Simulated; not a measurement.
# Pb2O2Br, a composed functional: a self-consistent calculation at fixed positions

Program: an electronic-structure code (development build), plane waves with its own PAW datasets. The cell is a known structure type with other elements put in, then strained and with its atoms displaced. It was generated, and needn't be a real material.

## Input

Lengths are in Å, energies in eV and positions fractional. Keys for the starting density, mixing and convergence are left out.

```yaml
crystal:
  lattice:
    - [-0.086986, 3.941092, -0.015739]
    - [3.944574, -0.086986, -0.023249]
    - [1.967443, 1.953217, -6.544828]
  atoms:
    - { symbol: Pb, position: [0.170266, 0.130385, 0.707317] }
    - { symbol: Pb, position: [0.858492, 0.8639, 0.297617] }
    - { symbol: O, position: [0.748779, 0.244474, 0.504967] }
    - { symbol: O, position: [0.273874, 0.71589, 0.500298] }
    - { symbol: Br, position: [0.477651, 0.50479, 0.985787] }
kpoints:
  mp_grid: { grid: [5, 5, 3], shift: [0.5, 0.5, 0.0] }
magnetization:
  spin_polarized: false
scf:
  occupations: { method: fermi_dirac }
  lower_state_search: "off"
hamiltonian:
  pseudopotentials: { kind: paw }
  xc: { exchange: { rpw86: 0.62, b88: 0.38 }, correlation: pbe }
basis:
  ecutwfc: 420
```

## Result

- Free energy: -27901.8112 eV per cell, -5580.3622 eV per atom (its zero depends on the PAW datasets)
- Energy extrapolated to zero smearing: -27901.7636 eV per cell
- Valence electrons: 47
- k-points at the start of the run: 38
- Spin: not polarised

Electrons near each atom are the smooth valence density's integral over a sphere (radii in Å: Pb 1.40, O 0.95, Br 1.40). The spheres may overlap, only waves up to 11 Å⁻¹ are summed, and the values aren't ionic charges.

| Atom | Electrons |
|---|---|
| Pb 1 | 11.88 |
| Pb 2 | 11.88 |
| O 3 | 5.57 |
| O 4 | 5.57 |
| Br 5 | 6.04 |

Long-wave Fourier components of the smooth valence density, as its integral over the cell times exp(-iG·r), in electrons:

| h k l | d, Å | Re | Im |
|---|---|---|---|
| 0 0 1 | 6.525 | -12.2 | 0.81 |
| 0 1 1 | 3.786 | 6.62 | -0.10 |
| 1 0 1 | 3.779 | 8.31 | -2.21 |
| 1 0 0 | 3.761 | 5.35 | -1.41 |
| 0 1 0 | 3.761 | 7.24 | 0.25 |
| 0 0 2 | 3.262 | -0.92 | 0.69 |
| 0 1 2 | 2.938 | -17.8 | -0.35 |
| 1 0 2 | 2.932 | -16.2 | 0.78 |
| 1 0 -1 | 2.907 | -15.5 | 0.84 |
| 0 1 -1 | 2.903 | -14.9 | -0.03 |
| 1 -1 0 | 2.849 | 8.08 | 0.59 |
| 1 1 1 | 2.726 | 7.34 | -1.01 |
| 1 -1 -1 | 2.614 | 4.77 | -0.76 |
| 1 -1 1 | 2.609 | 8.15 | -0.94 |

This state isn't known to be the ground state.
